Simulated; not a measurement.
# YOs2Si2, a composed functional: a self-consistent calculation at fixed positions

Program: an electronic-structure code (development build), plane waves with its own PAW datasets. The cell is strained, with displaced atoms. It was generated, and needn't be a real material.

## Input

Lengths are in Å, energies in eV and positions fractional. Keys for the starting density, mixing and convergence are left out.

```yaml
crystal:
  lattice:
    - [0.0631, 4.106287, -0.019957]
    - [4.125853, 0.0631, 0.04387]
    - [2.043074, 2.108077, -4.747883]
  atoms:
    - { symbol: "Y", position: [0.985692, 0.025844, 0.998754] }
    - { symbol: Os, position: [0.774926, 0.246641, 0.516751] }
    - { symbol: Os, position: [0.215532, 0.759932, 0.562722] }
    - { symbol: Si, position: [0.405347, 0.34956, 0.233371] }
    - { symbol: Si, position: [0.633813, 0.646048, 0.782207] }
kpoints:
  mp_grid: { grid: [3, 3, 2], shift: [0, 0, 0] }
magnetization:
  spin_polarized: false
scf:
  occupations: { method: fermi_dirac }
hamiltonian:
  pseudopotentials: { kind: paw }
  xc:
    exchange: pbe
    correlation: pbe
    exx: { coeff: 0.319, omega: 0.19 }
basis:
  ecutwfc: 420
```

## Result

The hybrid ran on the mesh above. Its free energy and density were then corrected to a 5×5×4 mesh, by adding the change that a PBE run showed between the two meshes.

- Free energy: -27899.5547 eV per cell, -5579.9109 eV per atom (its zero depends on the PAW datasets)
- Valence electrons: 51
- k-points at the start of the run: 10
- Spin: not polarised

Electrons near each atom are the smooth valence density's integral over a sphere (radii in Å: Y 1.40, Os 1.40, Si 1.40). The spheres may overlap, only waves up to 11 Å⁻¹ are summed, and the values aren't ionic charges.

| Atom | Electrons |
|---|---|
| Y 1 | 8.95 |
| Os 2 | 15.15 |
| Os 3 | 15.26 |
| Si 4 | 4.03 |
| Si 5 | 4.57 |

Long-wave Fourier components of the smooth valence density, as its integral over the cell times exp(-iG·r), in electrons:

| h k l | d, Å | Re | Im |
|---|---|---|---|
| 0 0 1 | 4.759 | -15.8 | 6.29 |
| 0 1 0 | 3.814 | 5.30 | -1.11 |
| 1 0 1 | 3.783 | 2.96 | 1.36 |
| 1 0 0 | 3.755 | 8.04 | 1.07 |
| 0 1 1 | 3.754 | -0.71 | 0.20 |
| 1 1 1 | 2.955 | -10.3 | 3.65 |
| 1 -1 0 | 2.865 | -10.2 | 0.10 |
| 0 1 -1 | 2.541 | 6.47 | -0.33 |
| 1 0 2 | 2.523 | 3.35 | 0.95 |
| 1 1 0 | 2.520 | 18.6 | -0.13 |
| 1 1 2 | 2.501 | 17.3 | -7.15 |
| 1 0 -1 | 2.498 | 0.08 | -1.04 |
| 0 1 2 | 2.489 | 8.48 | -3.02 |
| 1 -1 1 | 2.479 | 17.9 | -1.79 |

This state isn't known to be the ground state.
